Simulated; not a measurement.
# CdNSc3, a composed functional: a self-consistent calculation at fixed positions

Program: an electronic-structure code (development build), plane waves with its own PAW datasets. The cell is a known structure type with other elements put in, at an estimated volume, with no exact symmetry. It was generated, and needn't be a real material.

## Input

Lengths are in Å, energies in eV and positions fractional. Keys for the starting density, mixing and convergence are left out.

```yaml
crystal:
  lattice:
    - [4.28638987, -0.00181766, -0.01029776]
    - [-0.00181766, 4.44046001, 0.06222437]
    - [-0.01029776, 0.06222437, 4.46755056]
  atoms:
    - { symbol: Cd, position: [0.996284, 0.986246, 0.001983] }
    - { symbol: "N", position: [0.480656, 0.476201, 0.517426] }
    - { symbol: Sc, position: [0.497479, 0.478669, 0.005722] }
    - { symbol: Sc, position: [0.995545, 0.493977, 0.500425] }
    - { symbol: Sc, position: [0.52754, 0.982475, 0.535176] }
kpoints:
  mp_grid: { grid: [3, 3, 3], shift: [0, 0, 0] }
magnetization:
  spin_polarized: false
scf:
  occupations: { method: fermi_dirac, width: 0.1123 }
hamiltonian:
  pseudopotentials: { kind: paw }
  xc: { preset: r2scan0, exx: 0.26 }
basis:
  ecutwfc: 500
```

## Result

The hybrid ran on the mesh above. Its free energy and density were then corrected to a 4×4×4 mesh, by adding the change that an r2SCAN run showed between the two meshes.

- Free energy: -15077.3399 eV per cell, -3015.4680 eV per atom (its zero depends on the PAW datasets)
- Valence electrons: 58
- k-points at the start of the run: 14
- Spin: not polarised

Electrons near each atom are the smooth valence density's integral over a sphere (radii in Å: Cd 1.40, N 1.02, Sc 1.40). The spheres may overlap, only waves up to 11 Å⁻¹ are summed, and the values aren't ionic charges.

| Atom | Electrons |
|---|---|
| Cd 1 | 19.04 |
| N 2 | 5.05 |
| Sc 3 | 9.61 |
| Sc 4 | 9.74 |
| Sc 5 | 9.63 |

Long-wave Fourier components of the smooth valence density, as its integral over the cell times exp(-iG·r), in electrons:

| h k l | d, Å | Re | Im |
|---|---|---|---|
| 0 0 1 | 4.466 | 4.36 | 1.80 |
| 0 1 0 | 4.439 | 4.16 | 0.29 |
| 1 0 0 | 4.286 | 4.29 | 1.34 |
| 0 1 1 | 3.193 | 11.2 | 1.49 |
| 0 1 -1 | 3.105 | 11.2 | -0.59 |
| 1 0 -1 | 3.100 | 10.8 | 1.12 |
| 1 0 1 | 3.085 | 10.4 | -2.24 |
| 1 -1 0 | 3.085 | 11.1 | 0.13 |
| 1 1 0 | 3.082 | 10.6 | 3.39 |
| 1 -1 -1 | 2.566 | 25.0 | -1.68 |
| 1 1 1 | 2.556 | 24.6 | 0.10 |
| 1 1 -1 | 2.518 | 24.6 | 2.48 |
| 1 -1 1 | 2.511 | 23.8 | -3.89 |
| 0 0 2 | 2.233 | 26.4 | -3.17 |

This state isn't known to be the ground state.
